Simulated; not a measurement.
# YbSe, B3LYP: a self-consistent calculation at fixed positions

Program: an electronic-structure code (development build), plane waves with its own PAW datasets. The cell is a known structure type with other elements put in, then strained and with its atoms displaced. It was generated, and needn't be a real material.

## Input

Lengths are in Å, energies in eV and positions fractional. Keys for the starting density, mixing and convergence are left out.

```yaml
crystal:
  lattice:
    - [0.015502, 2.892562, 2.943178]
    - [2.953234, 0.029795, 2.928885]
    - [3.007441, 2.932476, -0.024412]
  atoms:
    - { symbol: Yb, position: [0.441326, 0.473746, 0.468142] }
    - { symbol: Se, position: [0.02406, 0.013794, 0.958868] }
kpoints:
  mp_grid: { grid: [3, 3, 3], shift: [0, 0, 0] }
magnetization:
  spin_polarized: false
scf:
  occupations: { method: fermi_dirac }
hamiltonian:
  pseudopotentials: { kind: paw }
  xc: b3lyp
basis:
  ecutwfc: 420
```

## Result

The hybrid ran on the mesh above. Its free energy and density were then corrected to a 5×5×5 mesh, by adding the change that a BLYP run showed between the two meshes.

- Free energy: -19289.4753 eV per cell, -9644.7376 eV per atom (its zero depends on the PAW datasets)
- Valence electrons: 40
- k-points at the start of the run: 14
- Spin: not polarised

Electrons near each atom are the smooth valence density's integral over a sphere (radii in Å: Yb 1.40, Se 1.40). The spheres may overlap, only waves up to 11 Å⁻¹ are summed, and the values aren't ionic charges.

| Atom | Electrons |
|---|---|
| Yb 1 | 22.21 |
| Se 2 | 15.30 |

Long-wave Fourier components of the smooth valence density, as its integral over the cell times exp(-iG·r), in electrons:

| h k l | d, Å | Re | Im |
|---|---|---|---|
| 0 0 1 | 3.439 | -5.89 | -0.48 |
| 1 1 1 | 3.402 | -1.28 | -11.7 |
| 1 0 0 | 3.377 | -4.78 | -8.17 |
| 0 1 0 | 3.356 | -5.63 | -3.92 |
| 0 1 1 | 2.972 | 26.2 | 7.77 |
| 1 1 0 | 2.948 | 24.7 | 5.76 |
| 1 0 1 | 2.897 | 24.4 | 9.88 |
| 1 0 -1 | 2.107 | 20.0 | -1.13 |
| 1 1 2 | 2.099 | 15.3 | 12.4 |
| 1 2 1 | 2.079 | 15.9 | 9.27 |
| 0 1 -1 | 2.070 | 20.0 | -3.15 |
| 2 1 1 | 2.063 | 13.5 | 10.0 |
| 1 -1 0 | 2.050 | 20.0 | 1.98 |
| 0 1 2 | 1.806 | -2.73 | -2.82 |

This state isn't known to be the ground state.
